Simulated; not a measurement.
# Ce2Zn4Mg2, PBE: a self-consistent calculation at fixed positions

Program: an electronic-structure code (development build), plane waves with its own PAW datasets. The cell is a slab in vacuum. It was generated, and needn't be a real material.

## Input

Lengths are in Å, energies in eV and positions fractional. Keys for the starting density, mixing and convergence are left out.

```yaml
crystal:
  lattice:
    - [4.913563, 0.0, 0.0]
    - [-0.008874, 4.920206, 0.0]
    - [0.0, 0.0, 19.837723]
  atoms:
    - { symbol: Ce, position: [0.890798, 0.135811, 0.041766] }
    - { symbol: Ce, position: [0.390896, 0.641408, 0.224855] }
    - { symbol: Zn, position: [0.880349, 0.626749, 0.131266] }
    - { symbol: Zn, position: [0.384221, 0.107608, 0.304883] }
    - { symbol: Zn, position: [0.370751, 0.13955, 0.132448] }
    - { symbol: Zn, position: [0.892128, 0.641384, 0.309298] }
    - { symbol: Mg, position: [0.369236, 0.641339, 0.04348] }
    - { symbol: Mg, position: [0.874784, 0.114261, 0.215454] }
kpoints:
  mp_grid: { grid: [4, 4, 1], shift: [0.5, 0.0, 0.0] }
magnetization:
  spin_polarized: false
scf:
  occupations: { method: fermi_dirac }
  lower_state_search: "off"
hamiltonian:
  pseudopotentials: { kind: paw }
  xc: pbe
basis:
  ecutwfc: 420
```

## Result

- Free energy: -30273.6285 eV per cell, -3784.2036 eV per atom (its zero depends on the PAW datasets)
- Energy extrapolated to zero smearing: -30273.3229 eV per cell
- Valence electrons: 92
- k-points at the start of the run: 8
- Spin: not polarised

Electrons near each atom are the smooth valence density's integral over a sphere (radii in Å: Ce 1.40, Zn 1.40, Mg 1.40). The spheres may overlap, only waves up to 11 Å⁻¹ are summed, and the values aren't ionic charges.

| Atom | Electrons |
|---|---|
| Ce 1 | 9.29 |
| Ce 2 | 9.39 |
| Zn 3 | 11.22 |
| Zn 4 | 11.04 |
| Zn 5 | 11.21 |
| Zn 6 | 11.00 |
| Mg 7 | 8.84 |
| Mg 8 | 8.89 |

Long-wave Fourier components of the smooth valence density, as its integral over the cell times exp(-iG·r), in electrons:

| h k l | d, Å | Re | Im |
|---|---|---|---|
| 0 0 1 | 19.838 | 32.5 | -66.7 |
| 0 0 2 | 9.919 | -20.8 | -25.7 |
| 0 0 3 | 6.613 | 4.83 | -0.82 |
| 0 0 4 | 4.959 | 2.34 | -20.3 |
| 0 1 0 | 4.920 | 2.09 | 2.35 |
| 1 0 0 | 4.914 | 0.83 | -1.17 |
| 0 1 1 | 4.776 | 1.35 | -2.95 |
| 0 1 -1 | 4.776 | -2.19 | 1.71 |
| 1 0 1 | 4.769 | 0.37 | -1.36 |
| 1 0 -1 | 4.769 | 0.85 | -0.66 |
| 0 1 2 | 4.408 | -4.83 | -0.21 |
| 0 1 -2 | 4.408 | -1.10 | -0.86 |
| 1 0 2 | 4.403 | 0.17 | -2.00 |
| 1 0 -2 | 4.403 | 0.49 | -0.78 |

This state isn't known to be the ground state.
